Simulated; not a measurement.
# Tb2Rh4, a composed functional +U: a self-consistent calculation at fixed positions

Program: an electronic-structure code (development build), plane waves with its own PAW datasets. The cell is a known structure type with other elements put in, at an estimated volume. It was generated, and needn't be a real material.

## Input

Lengths are in Å, energies in eV and positions fractional. Keys for the starting density, mixing and convergence are left out.

```yaml
crystal:
  lattice:
    - [0.0, 3.902104, 3.902104]
    - [3.902104, 0.0, 3.902104]
    - [3.902104, 3.902104, 0.0]
  atoms:
    - { symbol: Tb, position: [0.0, 0.0, 0.0] }
    - { symbol: Tb, position: [0.25, 0.25, 0.25] }
    - { symbol: Rh, position: [0.625, 0.625, 0.625] }
    - { symbol: Rh, position: [0.125, 0.625, 0.625] }
    - { symbol: Rh, position: [0.625, 0.625, 0.125] }
    - { symbol: Rh, position: [0.625, 0.125, 0.625] }
kpoints:
  mp_grid: { grid: [4, 4, 4], shift: [0.0, 0.0, 0.0] }
magnetization:
  spin_polarized: false
scf:
  occupations: { method: fermi_dirac }
hamiltonian:
  pseudopotentials: { kind: paw }
  xc: { exchange: r2scan, correlation: pbe }
  hubbard:
    projectors: all-electron-ortho-atomic
    sites: [{ species: Tb, l: f, u_eff: 3.36 }]
basis:
  ecutwfc: 500
```

## Result

- Free energy: -45561.5598 eV per cell, -7593.5933 eV per atom (its zero depends on the PAW datasets)
- Energy extrapolated to zero smearing: -45561.4600 eV per cell
- Valence electrons: 106
- k-points at the start of the run: 36 (the crystal's symmetry wasn't imposed)
- Spin: not polarised

Electrons near each atom are the smooth valence density's integral over a sphere (radii in Å: Tb 1.40, Rh 1.40). The spheres may overlap, only waves up to 11 Å⁻¹ are summed, and the values aren't ionic charges.

| Atom | Electrons |
|---|---|
| Tb 1 | 16.66 |
| Tb 2 | 16.66 |
| Rh 3 | 16.19 |
| Rh 4 | 16.19 |
| Rh 5 | 16.19 |
| Rh 6 | 16.19 |

Eigenvalues of the Hubbard occupation matrices (for one spin):

- Tb 1 4f: 0.02 0.02 0.02 1.00 1.00 1.00 1.00
- Tb 2 4f: 0.02 0.02 0.02 1.00 1.00 1.00 1.00

Long-wave Fourier components of the smooth valence density, as its integral over the cell times exp(-iG·r), in electrons:

| h k l | d, Å | Re | Im |
|---|---|---|---|
| 0 0 1 | 4.506 | -4.79 | 4.79 |
| 0 1 0 | 4.506 | -4.79 | 4.79 |
| 1 0 0 | 4.506 | -4.79 | 4.79 |
| 1 1 1 | 4.506 | -4.79 | -4.79 |
| 0 1 -1 | 2.759 | 21.3 | 0.00 |
| 1 0 -1 | 2.759 | 21.3 | 0.00 |
| 1 1 2 | 2.759 | 21.3 | 0.00 |
| 1 2 1 | 2.759 | 21.3 | 0.00 |
| 1 -1 0 | 2.759 | 21.3 | 0.00 |
| 2 1 1 | 2.759 | 21.3 | 0.00 |
| 0 1 2 | 2.353 | 21.1 | 21.1 |
| 0 2 1 | 2.353 | 21.1 | 21.1 |
| 1 0 2 | 2.353 | 21.1 | 21.1 |
| 1 1 -1 | 2.353 | 21.1 | -21.1 |

This state isn't known to be the ground state.
